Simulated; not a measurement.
# Os2B4, r2SCAN: a self-consistent calculation at fixed positions

Program: an electronic-structure code (development build), plane waves with its own PAW datasets. The cell is strained, with displaced atoms. It was generated, and needn't be a real material.

## Input

Lengths are in Å, energies in eV and positions fractional. Keys for the starting density, mixing and convergence are left out.

```yaml
crystal:
  lattice:
    - [4.812836, -0.007252, -0.024759]
    - [-0.004446, 2.886413, -0.015253]
    - [-0.021545, -0.021648, 4.103254]
  atoms:
    - { symbol: Os, position: [0.998739, 0.992, 0.136462] }
    - { symbol: Os, position: [0.513637, 0.508963, 0.866655] }
    - { symbol: B, position: [0.819871, 0.004823, 0.627153] }
    - { symbol: B, position: [0.18436, 0.998202, 0.648045] }
    - { symbol: B, position: [0.327171, 0.507171, 0.379381] }
    - { symbol: B, position: [0.690682, 0.512349, 0.378216] }
kpoints:
  mp_grid: { grid: [4, 6, 5], shift: [0.5, 0.5, 0.5] }
magnetization:
  spin_polarized: false
scf:
  occupations: { method: gaussian, width: 0.054 }
  lower_state_search: "off"
hamiltonian:
  pseudopotentials: { kind: paw }
  xc: r2scan
basis:
  ecutwfc: 500
```

## Result

- Free energy: -23422.2553 eV per cell, -3903.7092 eV per atom (its zero depends on the PAW datasets)
- Energy extrapolated to zero smearing: -23422.2536 eV per cell
- Valence electrons: 44
- k-points at the start of the run: 60
- Spin: not polarised

Electrons near each atom are the smooth valence density's integral over a sphere (radii in Å: Os 1.40, B 1.15). The spheres may overlap, only waves up to 11 Å⁻¹ are summed, and the values aren't ionic charges.

| Atom | Electrons |
|---|---|
| Os 1 | 15.22 |
| Os 2 | 15.25 |
| B 3 | 3.36 |
| B 4 | 3.25 |
| B 5 | 3.22 |
| B 6 | 3.37 |

Long-wave Fourier components of the smooth valence density, as the integral over the cell of the density times exp(-iG·r), in electrons:

| h k l | d, Å | Re | Im |
|---|---|---|---|
| 1 0 0 | 4.813 | 0.04 | 1.27 |
| 0 0 1 | 4.103 | 9.99 | 0.12 |
| 1 0 -1 | 3.139 | 0.35 | 12.9 |
| 1 0 1 | 3.106 | -0.36 | -11.9 |
| 0 1 0 | 2.886 | 0.01 | 1.08 |
| 1 -1 0 | 2.479 | 16.0 | -0.52 |
| 1 1 0 | 2.472 | 15.9 | -0.71 |
| 2 0 0 | 2.406 | 11.5 | -0.91 |
| 0 1 -1 | 2.373 | -0.02 | 8.10 |
| 0 1 1 | 2.349 | 0.10 | -7.20 |
| 1 1 -1 | 2.131 | 5.84 | -0.30 |
| 1 -1 1 | 2.125 | 6.69 | -0.39 |
| 1 -1 -1 | 2.118 | 6.68 | -0.27 |
| 1 1 1 | 2.104 | 7.39 | -0.35 |

This state isn't known to be the ground state.
